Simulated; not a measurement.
# Ge2Ru2Nd, r2SCAN +U: a self-consistent calculation at fixed positions

Program: an electronic-structure code (development build), plane waves with its own PAW datasets. The cell is a known structure type with other elements put in, then strained and with its atoms displaced. It was generated, and needn't be a real material.

## Input

Lengths are in Å, energies in eV and positions fractional. Keys for the starting density, mixing and convergence are left out.

```yaml
crystal:
  lattice:
    - [0.024108, 4.078653, 0.067665]
    - [4.166542, 0.024108, -0.035931]
    - [2.13795, 1.971109, -4.916642]
  atoms:
    - { symbol: Ge, position: [0.371167, 0.375652, 0.256001] }
    - { symbol: Ge, position: [0.622822, 0.637418, 0.749464] }
    - { symbol: Ru, position: [0.76145, 0.266305, 0.489699], spin: 2.0 }
    - { symbol: Ru, position: [0.244865, 0.77164, 0.496494], spin: 2.0 }
    - { symbol: Nd, position: [0.01415, 0.999544, 0.989285], spin: 3.0 }
kpoints:
  mp_grid: { grid: [5, 5, 4], shift: [0.0, 0.5, 0.0] }
magnetization:
  spin_polarized: true
scf:
  occupations: { method: gaussian, width: 0.2221 }
hamiltonian:
  pseudopotentials: { kind: paw }
  xc: r2scan
  hubbard:
    projectors: all-electron-ortho-atomic
    sites:
      - { species: Nd, l: f, u: 8.18, j: 0.62 }
      - { species: Ru, l: d, u: 2.01, j: 0.54 }
basis:
  ecutwfc: 500
```

## Result

- Free energy: -27733.2771 eV per cell, -5546.6554 eV per atom (its zero depends on the PAW datasets)
- Energy extrapolated to zero smearing: -27733.2478 eV per cell
- Valence electrons: 74
- k-points at the start of the run: 51
- Spin: collinear
- Total spin moment of the cell: about 3.1 μB

Electrons near each atom are the smooth valence density's integral over a sphere (radii in Å: Ge 1.40, Ru 1.40, Nd 1.40). The spheres may overlap, only waves up to 11 Å⁻¹ are summed, and the values aren't ionic charges. The spin moments are the program's own, from other spheres that don't overlap.

| Atom | Electrons | Spin moment, μB |
|---|---|---|
| Ge 1 | 13.78 | 0.00 |
| Ge 2 | 13.65 | 0.00 |
| Ru 3 | 15.58 | -0.02 |
| Ru 4 | 15.58 | -0.02 |
| Nd 5 | 11.52 | 3.06 |

Long-wave Fourier components of the smooth valence density, as the integral over the cell of the density times exp(-iG·r), in electrons:

| h k l | d, Å | Re | Im |
|---|---|---|---|
| 0 0 1 | 4.930 | -16.8 | -0.46 |
| 0 1 1 | 3.862 | -8.21 | 1.59 |
| 0 1 0 | 3.813 | -6.08 | 0.60 |
| 1 0 0 | 3.812 | -5.79 | -1.06 |
| 1 0 1 | 3.724 | -7.55 | -0.23 |
| 1 1 1 | 2.932 | 6.43 | 0.96 |
| 1 -1 0 | 2.896 | 6.41 | -1.30 |
| 0 1 2 | 2.603 | 18.8 | -0.26 |
| 1 0 -1 | 2.601 | 16.8 | -0.28 |
| 0 1 -1 | 2.558 | 18.3 | -0.66 |
| 1 -1 -1 | 2.537 | 21.4 | 0.13 |
| 1 1 0 | 2.532 | 20.4 | -2.67 |
| 1 0 2 | 2.518 | 17.8 | 0.04 |
| 1 1 2 | 2.507 | 21.0 | -0.61 |

This state isn't known to be the ground state. An open f shell has many self-consistent states, and a run often ends in a higher one.
